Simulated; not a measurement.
# SiPr2Br6, a composed functional: a self-consistent calculation at fixed positions

Program: an electronic-structure code (development build), plane waves with its own PAW datasets. The cell is a known structure type with other elements put in, at an estimated volume. It was generated, and needn't be a real material.

## Input

Lengths are in Å, energies in eV and positions fractional. Keys for the starting density, mixing and convergence are left out.

```yaml
crystal:
  lattice:
    - [0.0, 5.195244, 5.195244]
    - [5.195244, 0.0, 5.195244]
    - [5.195244, 5.195244, 0.0]
  atoms:
    - { symbol: Si, position: [0.0, 0.0, 0.0] }
    - { symbol: Pr, position: [0.25, 0.25, 0.25] }
    - { symbol: Pr, position: [0.75, 0.75, 0.75] }
    - { symbol: Br, position: [0.79, 0.21, 0.21] }
    - { symbol: Br, position: [0.21, 0.79, 0.21] }
    - { symbol: Br, position: [0.21, 0.79, 0.79] }
    - { symbol: Br, position: [0.79, 0.21, 0.79] }
    - { symbol: Br, position: [0.21, 0.21, 0.79] }
    - { symbol: Br, position: [0.79, 0.79, 0.21] }
kpoints:
  mp_grid: { grid: [3, 3, 3], shift: [0.0, 0.0, 0.0] }
magnetization:
  spin_polarized: false
scf:
  occupations: { method: gaussian, width: 0.033 }
  lower_state_search: "off"
hamiltonian:
  pseudopotentials: { kind: paw }
  xc: { exchange: { rpbe: 0.8, rpw86: 0.2 }, correlation: pbe }
basis:
  ecutwfc: 420
```

## Result

- Free energy: -31319.2606 eV per cell, -3479.9178 eV per atom (its zero depends on the PAW datasets)
- Energy extrapolated to zero smearing: -31319.2253 eV per cell
- Valence electrons: 72
- k-points at the start of the run: 4
- Spin: not polarised

Electrons near each atom are the smooth valence density's integral over a sphere (radii in Å: Si 1.40, Pr 1.40, Br 1.40). The spheres may overlap, only waves up to 11 Å⁻¹ are summed, and the values aren't ionic charges.

| Atom | Electrons |
|---|---|
| Si 1 | 4.99 |
| Pr 2 | 10.41 |
| Pr 3 | 10.41 |
| Br 4 | 6.30 |
| Br 5 | 6.30 |
| Br 6 | 6.30 |
| Br 7 | 6.30 |
| Br 8 | 6.30 |
| Br 9 | 6.30 |

Long-wave Fourier components of the smooth valence density, as its integral over the cell times exp(-iG·r), in electrons:

| h k l | d, Å | Re | Im |
|---|---|---|---|
| 0 1 0 | 5.999 | 11.2 | 0.00 |
| 1 0 0 | 5.999 | 11.2 | 0.00 |
| 1 1 1 | 5.999 | 11.2 | 0.00 |
| 0 0 1 | 5.999 | 11.2 | 0.00 |
| 0 1 1 | 5.195 | -4.38 | 0.00 |
| 1 0 1 | 5.195 | -4.38 | 0.00 |
| 1 1 0 | 5.195 | -4.38 | 0.00 |
| 1 2 1 | 3.674 | 10.1 | 0.00 |
| 1 -1 0 | 3.674 | 10.1 | 0.00 |
| 2 1 1 | 3.674 | 10.1 | 0.00 |
| 0 1 -1 | 3.674 | 10.1 | 0.00 |
| 1 0 -1 | 3.674 | 10.1 | 0.00 |
| 1 1 2 | 3.674 | 10.1 | 0.00 |
| 0 2 1 | 3.133 | -0.08 | 0.00 |

A later search on this cell and these settings reached a state 2.6 meV per atom lower, so the state above isn't the ground state.
